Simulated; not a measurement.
# TlPr3, r2SCAN: a self-consistent calculation at fixed positions

Program: an electronic-structure code (development build), plane waves with its own PAW datasets. The cell matches entry 1538090 of the Crystallography Open Database, at 1.016 times its volume per atom.

## Input

Lengths are in Å, energies in eV and positions fractional. Keys for the starting density, mixing and convergence are left out.

```yaml
crystal:
  lattice:
    - [5.03734, 0.0, 0.0]
    - [0.0, 5.03734, 0.0]
    - [0.0, 0.0, 5.03734]
  atoms:
    - { symbol: Tl, position: [0.0, 0.0, 0.0] }
    - { symbol: Pr, position: [0.0, 0.5, 0.5], spin: 2.0 }
    - { symbol: Pr, position: [0.5, 0.0, 0.5], spin: 2.0 }
    - { symbol: Pr, position: [0.5, 0.5, 0.0], spin: 2.0 }
kpoints:
  mp_grid: { grid: [4, 4, 4], shift: [0.5, 0.5, 0.5] }
magnetization:
  spin_polarized: true
scf:
  occupations: { method: gaussian, width: 0.0232 }
hamiltonian:
  pseudopotentials: { kind: paw }
  xc: r2scan
basis:
  ecutwfc: 500
```

## Result

- Free energy: -32306.1914 eV per cell, -8076.5478 eV per atom (its zero depends on the PAW datasets)
- Energy extrapolated to zero smearing: -32306.1914 eV per cell
- Valence electrons: 52
- k-points at the start of the run: 32 (the crystal's symmetry wasn't imposed)
- Spin: collinear
- Total spin moment of the cell: about 8.2 μB

Electrons near each atom are the smooth valence density's integral over a sphere (radii in Å: Tl 1.40, Pr 1.40). The spheres may overlap, only waves up to 11 Å⁻¹ are summed, and the values aren't ionic charges. The spin moments are the program's own, from other spheres that don't overlap.

| Atom | Electrons | Spin moment, μB |
|---|---|---|
| Tl 1 | 11.40 | -0.18 |
| Pr 2 | 10.49 | 2.61 |
| Pr 3 | 10.49 | 2.61 |
| Pr 4 | 10.49 | 2.61 |

Long-wave Fourier components of the smooth valence density, as its integral over the cell times exp(-iG·r), in electrons:

| h k l | d, Å | Re | Im |
|---|---|---|---|
| 0 0 1 | 5.037 | 0.95 | 0.00 |
| 0 1 0 | 5.037 | 0.95 | 0.00 |
| 1 0 0 | 5.037 | 0.95 | 0.00 |
| 0 1 1 | 3.562 | 1.39 | 0.00 |
| 0 1 -1 | 3.562 | 1.39 | 0.00 |
| 1 0 1 | 3.562 | 1.39 | 0.00 |
| 1 0 -1 | 3.562 | 1.39 | 0.00 |
| 1 1 0 | 3.562 | 1.39 | 0.00 |
| 1 -1 0 | 3.562 | 1.39 | 0.00 |
| 1 1 1 | 2.908 | 22.7 | 0.00 |
| 1 1 -1 | 2.908 | 22.7 | 0.00 |
| 1 -1 1 | 2.908 | 22.7 | 0.00 |
| 1 -1 -1 | 2.908 | 22.7 | 0.00 |
| 0 0 2 | 2.519 | 18.4 | 0.00 |

This state isn't known to be the ground state. An open f shell has many self-consistent states, and a run often ends in a higher one.
